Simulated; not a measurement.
# Se8RbPd5, a composed functional: a self-consistent calculation at fixed positions

Program: an electronic-structure code (development build), plane waves with its own PAW datasets. The cell is a known structure type with other elements put in, at an estimated volume. It was generated, and needn't be a real material.

## Input

Lengths are in Å, energies in eV and positions fractional. Keys for the starting density, mixing and convergence are left out.

```yaml
crystal:
  lattice:
    - [0.0, 3.688736, 0.0]
    - [9.529056, -1.844368, 0.0]
    - [2.352862, 0.0, -8.943154]
  atoms:
    - { symbol: Se, position: [0.2391, 0.4782, 0.8451] }
    - { symbol: Se, position: [0.7609, 0.5218, 0.1549] }
    - { symbol: Rb, position: [0.5, 0.0, 0.5] }
    - { symbol: Se, position: [0.1695, 0.339, 0.5131] }
    - { symbol: Se, position: [0.8305, 0.661, 0.4869] }
    - { symbol: Se, position: [0.0869, 0.1738, 0.1724] }
    - { symbol: Se, position: [0.9131, 0.8262, 0.8276] }
    - { symbol: Se, position: [0.5752, 0.1504, 0.8438] }
    - { symbol: Se, position: [0.4248, 0.8496, 0.1562] }
    - { symbol: Pd, position: [0.2949, 0.5898, 0.3354] }
    - { symbol: Pd, position: [0.7051, 0.4102, 0.6646] }
    - { symbol: Pd, position: [0.3422, 0.6844, 0.9823] }
    - { symbol: Pd, position: [0.6578, 0.3156, 0.0177] }
    - { symbol: Pd, position: [0.0, 0.0, 0.0] }
kpoints:
  mp_grid: { grid: [5, 2, 2], shift: [0.0, 0.5, 0.5] }
magnetization:
  spin_polarized: false
scf:
  occupations: { method: gaussian, width: 0.0104 }
  lower_state_search: "off"
hamiltonian:
  pseudopotentials: { kind: paw }
  xc: { exchange: { slater: 0.47, b88: 0.53 }, correlation: lyp }
basis:
  ecutwfc: 420
```

## Result

- Free energy: -81019.0494 eV per cell, -5787.0750 eV per atom (its zero depends on the PAW datasets)
- Energy extrapolated to zero smearing: -81019.0490 eV per cell
- Valence electrons: 227
- k-points at the start of the run: 10
- Spin: not polarised

Electrons near each atom are the smooth valence density's integral over a sphere (radii in Å: Se 1.40, Rb 1.40, Pd 1.40). The spheres may overlap, only waves up to 11 Å⁻¹ are summed, and the values aren't ionic charges.

| Atom | Electrons |
|---|---|
| Se 1 | 14.95 |
| Se 2 | 14.95 |
| Rb 3 | 7.42 |
| Se 4 | 14.97 |
| Se 5 | 14.97 |
| Se 6 | 14.99 |
| Se 7 | 14.99 |
| Se 8 | 15.02 |
| Se 9 | 15.02 |
| Pd 10 | 17.35 |
| Pd 11 | 17.35 |
| Pd 12 | 17.38 |
| Pd 13 | 17.38 |
| Pd 14 | 17.41 |

Long-wave Fourier components of the smooth valence density, as its integral over the cell times exp(-iG·r), in electrons:

| h k l | d, Å | Re | Im |
|---|---|---|---|
| 0 1 0 | 9.216 | -31.9 | 0.00 |
| 0 0 1 | 8.943 | 43.4 | 0.00 |
| 0 1 1 | 7.432 | 39.4 | 0.00 |
| 0 1 -1 | 5.730 | 11.3 | 0.00 |
| 0 2 0 | 4.608 | 3.65 | 0.00 |
| 0 2 1 | 4.600 | -30.1 | 0.00 |
| 0 1 2 | 4.497 | -15.7 | 0.00 |
| 0 0 2 | 4.472 | 26.4 | 0.00 |
| 0 2 -1 | 3.728 | 21.5 | 0.00 |
| 0 2 2 | 3.716 | 14.9 | 0.00 |
| 0 1 -2 | 3.673 | 20.8 | 0.00 |
| 1 0 0 | 3.617 | -1.11 | 0.00 |
| 1 -1 0 | 3.617 | -1.11 | 0.00 |
| 1 0 1 | 3.413 | -22.5 | 0.00 |

This state isn't known to be the ground state.
